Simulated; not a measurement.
# Ba4As4Zn2, r2SCAN: a self-consistent calculation at fixed positions

Program: an electronic-structure code (development build), plane waves with its own PAW datasets. The cell matches entry 4315625 of the Crystallography Open Database, at 1.022 times its volume per atom.

## Input

Lengths are in Å, energies in eV and positions fractional. Keys for the starting density, mixing and convergence are left out.

```yaml
crystal:
  lattice:
    - [0.0, 0.0, 6.589206]
    - [6.748874, -3.464345, 3.294603]
    - [6.748874, 3.464345, -3.294603]
  atoms:
    - { symbol: Ba, position: [0.30525, 0.05533, 0.66583] }
    - { symbol: Ba, position: [0.69475, 0.94467, 0.33417] }
    - { symbol: Ba, position: [0.19475, 0.66583, 0.05533] }
    - { symbol: Ba, position: [0.80525, 0.33417, 0.94467] }
    - { symbol: As, position: [0.2974, 0.81087, 0.40567] }
    - { symbol: As, position: [0.7026, 0.18913, 0.59433] }
    - { symbol: As, position: [0.2026, 0.40567, 0.81087] }
    - { symbol: As, position: [0.7974, 0.59433, 0.18913] }
    - { symbol: Zn, position: [0.25, 0.5, 0.5] }
    - { symbol: Zn, position: [0.75, 0.5, 0.5] }
kpoints:
  mp_grid: { grid: [4, 3, 3], shift: [0.5, 0.5, 0.5] }
magnetization:
  spin_polarized: false
scf:
  occupations: { method: fermi_dirac }
  lower_state_search: "off"
hamiltonian:
  pseudopotentials: { kind: paw }
  xc: r2scan
basis:
  ecutwfc: 500
```

## Result

- Free energy: -49979.1635 eV per cell, -4997.9163 eV per atom (its zero depends on the PAW datasets)
- Energy extrapolated to zero smearing: -49979.1627 eV per cell
- Valence electrons: 124
- k-points at the start of the run: 12
- Spin: not polarised

Electrons near each atom are the smooth valence density's integral over a sphere (radii in Å: Ba 1.40, As 1.40, Zn 1.40). The spheres may overlap, only waves up to 11 Å⁻¹ are summed, and the values aren't ionic charges.

| Atom | Electrons |
|---|---|
| Ba 1 | 7.36 |
| Ba 2 | 7.36 |
| Ba 3 | 7.36 |
| Ba 4 | 7.36 |
| As 5 | 14.13 |
| As 6 | 14.13 |
| As 7 | 14.13 |
| As 8 | 14.13 |
| Zn 9 | 11.29 |
| Zn 10 | 11.29 |

Long-wave Fourier components of the smooth valence density, as the integral over the cell of the density times exp(-iG·r), in electrons:

| h k l | d, Å | Re | Im |
|---|---|---|---|
| 0 1 1 | 6.749 | 28.1 | 0.00 |
| 0 0 1 | 6.164 | -27.7 | 0.00 |
| 0 1 0 | 6.164 | -27.7 | 0.00 |
| 1 0 -2 | 3.898 | -25.6 | 0.00 |
| 1 1 1 | 3.898 | -25.6 | 0.00 |
| 1 2 0 | 3.898 | 25.6 | 0.00 |
| 1 -1 -1 | 3.898 | 25.6 | 0.00 |
| 0 1 2 | 3.773 | -18.1 | 0.00 |
| 0 2 1 | 3.773 | -18.1 | 0.00 |
| 0 1 -1 | 3.464 | -32.0 | 0.00 |
| 0 2 2 | 3.374 | -37.6 | 0.00 |
| 2 1 -1 | 3.295 | 41.5 | 0.00 |
| 0 0 2 | 3.082 | 11.9 | 0.00 |
| 0 2 0 | 3.082 | 11.9 | 0.00 |

This state isn't known to be the ground state.
